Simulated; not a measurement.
# Ir4Sb8, PBE: a self-consistent calculation at fixed positions

Program: an electronic-structure code (development build), plane waves with its own PAW datasets. The cell is disordered. It was generated, and needn't be a real material.

## Input

Lengths are in Å, energies in eV and positions fractional. Keys for the starting density, mixing and convergence are left out.

```yaml
crystal:
  lattice:
    - [7.122918, -0.2366, -0.158573]
    - [0.258712, 6.092375, 0.779704]
    - [0.448936, 0.623254, 6.732865]
  atoms:
    - { symbol: Ir, position: [0.778869, 0.147264, 0.360372] }
    - { symbol: Ir, position: [0.48062, 0.483937, 0.965472] }
    - { symbol: Ir, position: [0.857834, 0.32257, 0.92877] }
    - { symbol: Ir, position: [0.7585, 0.887841, 0.850212] }
    - { symbol: Sb, position: [0.538018, 0.435143, 0.54583] }
    - { symbol: Sb, position: [0.200503, 0.489783, 0.316138] }
    - { symbol: Sb, position: [0.120991, 0.687068, 0.901122] }
    - { symbol: Sb, position: [0.148586, 0.97438, 0.293154] }
    - { symbol: Sb, position: [0.391521, 0.02626, 0.947445] }
    - { symbol: Sb, position: [0.897697, 0.653529, 0.54529] }
    - { symbol: Sb, position: [0.457054, 0.893315, 0.566412] }
    - { symbol: Sb, position: [0.098923, 0.134959, 0.659445] }
kpoints:
  mp_grid: { grid: [3, 3, 3], shift: [0.5, 0.0, 0.5] }
magnetization:
  spin_polarized: false
scf:
  occupations: { method: fermi_dirac }
  lower_state_search: "off"
hamiltonian:
  pseudopotentials: { kind: paw }
  xc: pbe
basis:
  ecutwfc: 420
```

## Result

- Free energy: -99607.7226 eV per cell, -8300.6436 eV per atom (its zero depends on the PAW datasets)
- Energy extrapolated to zero smearing: -99607.5316 eV per cell
- Valence electrons: 188
- k-points at the start of the run: 14
- Spin: not polarised

Electrons near each atom are the smooth valence density's integral over a sphere (radii in Å: Ir 1.40, Sb 1.40). The spheres may overlap, only waves up to 11 Å⁻¹ are summed, and the values aren't ionic charges.

| Atom | Electrons |
|---|---|
| Ir 1 | 15.60 |
| Ir 2 | 15.63 |
| Ir 3 | 15.61 |
| Ir 4 | 15.67 |
| Sb 5 | 13.05 |
| Sb 6 | 13.15 |
| Sb 7 | 13.17 |
| Sb 8 | 13.18 |
| Sb 9 | 13.14 |
| Sb 10 | 13.11 |
| Sb 11 | 13.11 |
| Sb 12 | 13.18 |

Long-wave Fourier components of the smooth valence density, as the integral over the cell of the density times exp(-iG·r), in electrons:

| h k l | d, Å | Re | Im |
|---|---|---|---|
| 1 0 0 | 7.123 | 4.99 | -0.60 |
| 0 0 1 | 6.605 | -2.27 | 21.4 |
| 0 1 0 | 5.997 | 5.90 | -2.28 |
| 0 1 1 | 5.024 | -16.4 | 2.49 |
| 1 0 1 | 4.944 | -17.7 | -7.87 |
| 1 0 -1 | 4.748 | 8.25 | 3.62 |
| 1 -1 0 | 4.594 | -4.99 | -0.97 |
| 1 1 0 | 4.581 | 15.4 | 0.04 |
| 1 1 1 | 4.162 | 13.4 | -11.4 |
| 1 -1 -1 | 4.051 | -13.7 | -7.07 |
| 0 1 -1 | 4.022 | 6.12 | -2.53 |
| 2 0 0 | 3.561 | 1.43 | 4.35 |
| 1 -1 1 | 3.542 | -3.32 | 7.84 |
| 1 1 -1 | 3.463 | -5.38 | 18.7 |

This state isn't known to be the ground state.
